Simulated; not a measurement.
# Te5, PBE: a self-consistent calculation at fixed positions

Program: an electronic-structure code (development build), plane waves with its own PAW datasets. The cell is a crystal's, with a point defect. It was generated, and needn't be a real material.

## Input

Lengths are in Å, energies in eV and positions fractional. Keys for the starting density, mixing and convergence are left out.

```yaml
crystal:
  lattice:
    - [6.660165, 3.796666, 0.019512]
    - [-2.16924, 3.708651, 0.105794]
    - [-0.057338, 0.129257, 5.794662]
  atoms:
    - { symbol: Te, position: [0.870571, 0.103733, 0.301392] }
    - { symbol: Te, position: [0.981365, 0.773171, 0.657342] }
    - { symbol: Te, position: [0.501565, 0.241981, 0.668916] }
    - { symbol: Te, position: [0.138541, 0.057499, 0.054798] }
    - { symbol: Te, position: [0.631054, 0.637647, 0.99157] }
kpoints:
  mp_grid: { grid: [3, 4, 3], shift: [0.0, 0.5, 0.0] }
magnetization:
  spin_polarized: false
scf:
  occupations: { method: fermi_dirac }
  lower_state_search: "off"
hamiltonian:
  pseudopotentials: { kind: paw }
  xc: pbe
basis:
  ecutwfc: 420
```

## Result

- Free energy: -34897.8533 eV per cell, -6979.5707 eV per atom (its zero depends on the PAW datasets)
- Energy extrapolated to zero smearing: -34897.7835 eV per cell
- Valence electrons: 80
- k-points at the start of the run: 18
- Spin: not polarised

Electrons near each atom are the smooth valence density's integral over a sphere (radii in Å: Te 1.40). The spheres may overlap, only waves up to 11 Å⁻¹ are summed, and the values aren't ionic charges.

| Atom | Electrons |
|---|---|
| Te 1 | 14.21 |
| Te 2 | 14.05 |
| Te 3 | 13.97 |
| Te 4 | 14.11 |
| Te 5 | 13.94 |

Long-wave Fourier components of the smooth valence density, as its integral over the cell times exp(-iG·r), in electrons:

| h k l | d, Å | Re | Im |
|---|---|---|---|
| 1 0 0 | 7.666 | 9.29 | 11.9 |
| 0 0 1 | 5.789 | 7.90 | 6.48 |
| 1 0 1 | 4.632 | -0.78 | -15.3 |
| 1 0 -1 | 4.608 | -7.79 | 8.14 |
| 0 1 0 | 4.292 | 15.1 | -2.51 |
| 2 0 0 | 3.833 | 18.6 | -8.67 |
| 1 -1 0 | 3.763 | 24.0 | -15.6 |
| 1 1 0 | 3.727 | 13.1 | 2.54 |
| 0 1 1 | 3.532 | -8.51 | -3.92 |
| 0 1 -1 | 3.370 | 5.72 | 15.4 |
| 1 -1 -1 | 3.215 | -7.69 | 4.56 |
| 2 0 1 | 3.204 | -7.37 | -5.61 |
| 1 1 1 | 3.200 | -19.2 | -39.9 |
| 2 0 -1 | 3.188 | -17.0 | -40.6 |

This state isn't known to be the ground state.
